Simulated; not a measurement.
# N4Se8Ga, a composed functional: a self-consistent calculation at fixed positions

Program: an electronic-structure code (development build), plane waves with its own PAW datasets. The cell is a known structure type with other elements put in, at an estimated volume. It was generated, and needn't be a real material.

## Input

Lengths are in Å, energies in eV and positions fractional. Keys for the starting density, mixing and convergence are left out.

```yaml
crystal:
  lattice:
    - [0.0, 7.019014, 0.0]
    - [3.539625, -3.509507, 4.984756]
    - [3.539625, 3.509507, -4.984756]
  atoms:
    - { symbol: "N", position: [0.699, 0.893, 0.107] }
    - { symbol: "N", position: [0.087, 0.893, 0.107] }
    - { symbol: "N", position: [0.098, 0.888, 0.692] }
    - { symbol: "N", position: [0.098, 0.308, 0.112] }
    - { symbol: Se, position: [0.4036, 0.14, 0.86] }
    - { symbol: Se, position: [0.8764, 0.14, 0.86] }
    - { symbol: Se, position: [0.863, 0.144, 0.418] }
    - { symbol: Se, position: [0.863, 0.582, 0.856] }
    - { symbol: Se, position: [0.9174, 0.637, 0.363] }
    - { symbol: Se, position: [0.3566, 0.637, 0.363] }
    - { symbol: Se, position: [0.369, 0.646, 0.908] }
    - { symbol: Se, position: [0.369, 0.092, 0.354] }
    - { symbol: Ga, position: [0.5, 0.5, 0.5] }
kpoints:
  mp_grid: { grid: [3, 3, 3], shift: [0.0, 0.0, 0.0] }
magnetization:
  spin_polarized: false
scf:
  occupations: { method: fermi_dirac, width: 0.038 }
  lower_state_search: "off"
hamiltonian:
  pseudopotentials: { kind: paw }
  xc: { exchange: r2scan, correlation: pbesol }
basis:
  ecutwfc: 500
```

## Result

- Free energy: -49189.4268 eV per cell, -3783.8021 eV per atom (its zero depends on the PAW datasets)
- Energy extrapolated to zero smearing: -49189.3960 eV per cell
- Valence electrons: 161
- k-points at the start of the run: 8
- Spin: not polarised

Electrons near each atom are the smooth valence density's integral over a sphere (radii in Å: N 1.02, Se 1.40, Ga 1.40). The spheres may overlap, only waves up to 11 Å⁻¹ are summed, and the values aren't ionic charges.

| Atom | Electrons |
|---|---|
| N 1 | 4.23 |
| N 2 | 4.23 |
| N 3 | 4.26 |
| N 4 | 4.26 |
| Se 5 | 14.63 |
| Se 6 | 14.63 |
| Se 7 | 14.62 |
| Se 8 | 14.62 |
| Se 9 | 14.82 |
| Se 10 | 14.82 |
| Se 11 | 14.84 |
| Se 12 | 14.84 |
| Ga 13 | 12.29 |

Long-wave Fourier components of the smooth valence density, as its integral over the cell times exp(-iG·r), in electrons:

| h k l | d, Å | Re | Im |
|---|---|---|---|
| 0 0 1 | 5.772 | -3.50 | -3.39 |
| 0 1 0 | 5.772 | -3.50 | 3.39 |
| 1 0 0 | 5.739 | -0.80 | -4.90 |
| 1 -1 1 | 5.739 | -0.80 | 4.90 |
| 0 1 -1 | 4.985 | 0.53 | 0.70 |
| 1 0 1 | 4.984 | -1.20 | 0.00 |
| 1 -1 0 | 4.984 | -1.20 | 0.00 |
| 0 1 1 | 3.540 | 13.7 | 0.00 |
| 1 0 -1 | 3.525 | 12.9 | -1.34 |
| 1 -1 2 | 3.525 | 12.9 | 1.34 |
| 1 1 0 | 3.525 | 12.9 | -1.34 |
| 1 -2 1 | 3.525 | 12.9 | 1.34 |
| 2 -1 1 | 3.510 | 13.4 | 0.00 |
| 1 0 2 | 3.013 | -9.56 | -2.87 |

This state isn't known to be the ground state.
